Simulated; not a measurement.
# Ga2Ca2N2C4Cl2Cd2Bi2, PBE: a self-consistent calculation at fixed positions

Program: an electronic-structure code (development build), plane waves with its own PAW datasets. The cell is a stack of two films. It was generated, and needn't be a real material.

## Input

Lengths are in Å, energies in eV and positions fractional. Keys for the starting density, mixing and convergence are left out.

```yaml
crystal:
  lattice:
    - [3.905009, 0.014413, -0.025255]
    - [-0.029819, -7.967637, -0.082673]
    - [-0.064001, 0.101262, 9.619908]
  atoms:
    - { symbol: Ga, position: [0.348179, 0.522848, 0.235033] }
    - { symbol: Ga, position: [0.850039, 0.481884, 0.014239] }
    - { symbol: Ca, position: [0.341438, 0.178528, 0.091662] }
    - { symbol: Ca, position: [0.8458, 0.84173, 0.153869] }
    - { symbol: "N", position: [0.350326, 0.730714, 0.307798] }
    - { symbol: "N", position: [0.848248, 0.100721, 0.261501] }
    - { symbol: C, position: [0.885816, 0.773507, 0.542822] }
    - { symbol: C, position: [0.399213, 0.042159, 0.535088] }
    - { symbol: C, position: [0.880121, 0.294586, 0.567989] }
    - { symbol: C, position: [0.384998, 0.510569, 0.498021] }
    - { symbol: Cl, position: [0.38805, 0.631162, 0.871371] }
    - { symbol: Cl, position: [0.886228, 0.009198, 0.828457] }
    - { symbol: Cd, position: [0.380164, 0.779305, 0.636832] }
    - { symbol: Cd, position: [0.870865, 0.026558, 0.434532] }
    - { symbol: Bi, position: [0.891573, 0.527556, 0.418034] }
    - { symbol: Bi, position: [0.371092, 0.273341, 0.650844] }
kpoints:
  mp_grid: { grid: [5, 3, 2], shift: [0.0, 0.0, 0.5] }
magnetization:
  spin_polarized: false
scf:
  occupations: { method: fermi_dirac }
  lower_state_search: "off"
hamiltonian:
  pseudopotentials: { kind: paw }
  xc: pbe
basis:
  ecutwfc: 420
```

## Result

- Free energy: -56413.4287 eV per cell, -3525.8393 eV per atom (its zero depends on the PAW datasets)
- Energy extrapolated to zero smearing: -56413.2998 eV per cell
- Valence electrons: 156
- k-points at the start of the run: 15
- Spin: not polarised

Electrons near each atom are the smooth valence density's integral over a sphere (radii in Å: Ga 1.40, Ca 1.40, N 1.02, C 1.06, Cl 1.28, Cd 1.40, Bi 1.40). The spheres may overlap, only waves up to 11 Å⁻¹ are summed, and the values aren't ionic charges.

| Atom | Electrons |
|---|---|
| Ga 1 | 12.70 |
| Ga 2 | 11.72 |
| Ca 3 | 8.40 |
| Ca 4 | 8.56 |
| N 5 | 4.73 |
| N 6 | 4.87 |
| C 7 | 3.55 |
| C 8 | 3.59 |
| C 9 | 3.71 |
| C 10 | 3.72 |
| Cl 11 | 6.21 |
| Cl 12 | 6.16 |
| Cd 13 | 18.96 |
| Cd 14 | 19.56 |
| Bi 15 | 13.28 |
| Bi 16 | 13.22 |

Long-wave Fourier components of the smooth valence density, as its integral over the cell times exp(-iG·r), in electrons:

| h k l | d, Å | Re | Im |
|---|---|---|---|
| 0 0 1 | 9.618 | -32.9 | -10.4 |
| 0 1 0 | 7.966 | -3.89 | 9.68 |
| 0 1 -1 | 6.199 | -12.2 | -11.7 |
| 0 1 1 | 6.073 | -13.9 | 1.33 |
| 0 0 2 | 4.809 | 11.3 | -15.3 |
| 0 1 -2 | 4.156 | -0.04 | -6.69 |
| 0 1 2 | 4.079 | -1.61 | -8.55 |
| 0 2 0 | 3.983 | 14.6 | -9.19 |
| 1 0 0 | 3.905 | 0.26 | -0.05 |
| 0 2 -1 | 3.708 | 14.1 | 29.6 |
| 0 2 1 | 3.653 | -9.70 | -29.1 |
| 1 0 -1 | 3.635 | -13.5 | 17.4 |
| 1 0 1 | 3.601 | 13.3 | -14.1 |
| 1 -1 0 | 3.517 | 5.63 | 18.1 |

This state isn't known to be the ground state.
